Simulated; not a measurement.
# B8Ir6Sc2, PBE: a self-consistent calculation at fixed positions

Program: an electronic-structure code (development build), plane waves with its own PAW datasets. The cell is disordered. It was generated, and needn't be a real material.

## Input

Lengths are in Å, energies in eV and positions fractional. Keys for the starting density, mixing and convergence are left out.

```yaml
crystal:
  lattice:
    - [5.511418, 0.264614, -0.729055]
    - [0.019462, 4.845574, -0.873913]
    - [1.587114, 1.560178, 6.265799]
  atoms:
    - { symbol: B, position: [0.414199, 0.510716, 0.631376] }
    - { symbol: B, position: [0.042308, 0.870356, 0.922565] }
    - { symbol: B, position: [0.323517, 0.696383, 0.328585] }
    - { symbol: B, position: [0.793437, 0.207015, 0.09609] }
    - { symbol: B, position: [0.119876, 0.65702, 0.14098] }
    - { symbol: B, position: [0.198551, 0.367309, 0.30773] }
    - { symbol: Ir, position: [0.045538, 0.582691, 0.567422] }
    - { symbol: Ir, position: [0.429993, 0.812769, 0.847358] }
    - { symbol: Ir, position: [0.160301, 0.065598, 0.558903] }
    - { symbol: Ir, position: [0.729148, 0.256029, 0.698312] }
    - { symbol: Ir, position: [0.436002, 0.062242, 0.157781] }
    - { symbol: Ir, position: [0.739233, 0.668376, 0.08535] }
    - { symbol: Sc, position: [0.154303, 0.319962, 0.905798] }
    - { symbol: Sc, position: [0.648267, 0.85281, 0.468854] }
    - { symbol: B, position: [0.481228, 0.296432, 0.41791] }
    - { symbol: B, position: [0.893029, 0.212015, 0.345328] }
kpoints:
  mp_grid: { grid: [3, 4, 3], shift: [0.0, 0.5, 0.5] }
magnetization:
  spin_polarized: false
scf:
  occupations: { method: fermi_dirac }
  lower_state_search: "off"
hamiltonian:
  pseudopotentials: { kind: paw }
  xc: pbe
basis:
  ecutwfc: 420
```

## Result

- Free energy: -77126.1746 eV per cell, -4820.3859 eV per atom (its zero depends on the PAW datasets)
- Energy extrapolated to zero smearing: -77126.0598 eV per cell
- Valence electrons: 148
- k-points at the start of the run: 18
- Spin: not polarised

Electrons near each atom are the smooth valence density's integral over a sphere (radii in Å: B 1.15, Ir 1.40, Sc 1.40). The spheres may overlap, only waves up to 11 Å⁻¹ are summed, and the values aren't ionic charges.

| Atom | Electrons |
|---|---|
| B 1 | 3.23 |
| B 2 | 2.92 |
| B 3 | 3.22 |
| B 4 | 2.90 |
| B 5 | 3.08 |
| B 6 | 3.58 |
| Ir 7 | 16.59 |
| Ir 8 | 16.38 |
| Ir 9 | 16.47 |
| Ir 10 | 16.11 |
| Ir 11 | 16.61 |
| Ir 12 | 16.28 |
| Sc 13 | 10.18 |
| Sc 14 | 10.26 |
| B 15 | 3.11 |
| B 16 | 2.86 |

Long-wave Fourier components of the smooth valence density, as its integral over the cell times exp(-iG·r), in electrons:

| h k l | d, Å | Re | Im |
|---|---|---|---|
| 0 0 1 | 6.588 | -5.66 | 13.2 |
| 1 0 0 | 5.511 | -6.06 | -3.86 |
| 0 1 0 | 4.903 | 9.25 | 3.74 |
| 1 0 1 | 4.500 | -13.6 | 13.2 |
| 0 1 1 | 4.043 | 4.55 | 2.31 |
| 1 0 -1 | 3.997 | -20.2 | -3.69 |
| 0 1 -1 | 3.832 | -6.69 | 11.5 |
| 1 1 0 | 3.790 | -24.1 | -17.2 |
| 1 -1 0 | 3.547 | -14.7 | -0.40 |
| 1 1 1 | 3.480 | -3.18 | 9.55 |
| 0 0 2 | 3.294 | 11.7 | -20.4 |
| 1 -1 1 | 3.172 | -5.68 | -9.92 |
| 1 1 -1 | 3.120 | -15.9 | -27.0 |
| 1 -1 -1 | 3.077 | 11.5 | 11.5 |

This state isn't known to be the ground state.
